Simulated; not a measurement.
# Ag3Er3Ge3, r2SCAN +U: a self-consistent calculation at fixed positions

Program: an electronic-structure code (development build), plane waves with its own PAW datasets. The cell is disordered. It was generated, and needn't be a real material.

## Input

Lengths are in Å, energies in eV and positions fractional. Keys for the starting density, mixing and convergence are left out.

```yaml
crystal:
  lattice:
    - [6.047416, 0.138769, -0.166169]
    - [-0.237181, 5.094998, -1.272548]
    - [0.648887, 0.580915, 6.335641]
  atoms:
    - { symbol: Ag, position: [0.106154, 0.646776, 0.070484] }
    - { symbol: Ag, position: [0.367947, 0.289259, 0.672899] }
    - { symbol: Ag, position: [0.425381, 0.969291, 0.293929] }
    - { symbol: Er, position: [0.554758, 0.435142, 0.095433] }
    - { symbol: Er, position: [0.092217, 0.715586, 0.578293] }
    - { symbol: Er, position: [0.978456, 0.183683, 0.264304] }
    - { symbol: Ge, position: [0.778675, 0.852286, 0.935014] }
    - { symbol: Ge, position: [0.759325, 0.101481, 0.652464] }
    - { symbol: Ge, position: [0.394064, 0.915795, 0.885454] }
kpoints:
  mp_grid: { grid: [3, 4, 3], shift: [0.0, 0.0, 0.0] }
magnetization:
  spin_polarized: false
scf:
  occupations: { method: fermi_dirac, width: 0.0653 }
hamiltonian:
  pseudopotentials: { kind: paw }
  xc: r2scan
  hubbard: { projectors: atomic, sites: [{ species: Er, l: f, u_eff: 5.97 }] }
basis:
  ecutwfc: 500
```

## Result

- Free energy: -72008.0976 eV per cell, -8000.8997 eV per atom (its zero depends on the PAW datasets)
- Energy extrapolated to zero smearing: -72008.0727 eV per cell
- Valence electrons: 165
- k-points at the start of the run: 19
- Spin: not polarised

Electrons near each atom are the smooth valence density's integral over a sphere (radii in Å: Ag 1.40, Er 1.40, Ge 1.40). The spheres may overlap, only waves up to 11 Å⁻¹ are summed, and the values aren't ionic charges.

| Atom | Electrons |
|---|---|
| Ag 1 | 18.30 |
| Ag 2 | 18.17 |
| Ag 3 | 18.22 |
| Er 4 | 20.13 |
| Er 5 | 20.12 |
| Er 6 | 20.16 |
| Ge 7 | 13.28 |
| Ge 8 | 13.02 |
| Ge 9 | 13.17 |

Eigenvalues of the Hubbard occupation matrices (for one spin):

- Er 4 4f: 0.00 0.98 0.99 0.99 0.99 1.00 1.00
- Er 5 4f: 0.00 0.98 0.99 0.99 1.00 1.00 1.00
- Er 6 4f: 0.00 0.99 0.99 0.99 1.00 1.00 1.00

Long-wave Fourier components of the smooth valence density, as its integral over the cell times exp(-iG·r), in electrons:

| h k l | d, Å | Re | Im |
|---|---|---|---|
| 0 0 1 | 6.299 | 13.9 | -6.18 |
| 1 0 0 | 6.034 | -2.95 | -15.1 |
| 0 1 0 | 5.192 | 16.1 | 2.71 |
| 1 0 1 | 4.529 | -13.9 | 3.45 |
| 0 1 -1 | 4.353 | -4.51 | 11.6 |
| 1 0 -1 | 4.203 | -14.0 | 16.9 |
| 1 -1 0 | 3.944 | -17.5 | -9.17 |
| 1 1 0 | 3.927 | 7.68 | 26.9 |
| 0 1 1 | 3.732 | -20.2 | 16.7 |
| 1 -1 1 | 3.626 | 16.4 | 4.08 |
| 1 1 -1 | 3.441 | 36.2 | 4.19 |
| 1 1 1 | 3.234 | -33.4 | -16.6 |
| 0 0 2 | 3.150 | -6.52 | -30.2 |
| 1 -1 -1 | 3.117 | 2.06 | -6.19 |

This state isn't known to be the ground state.
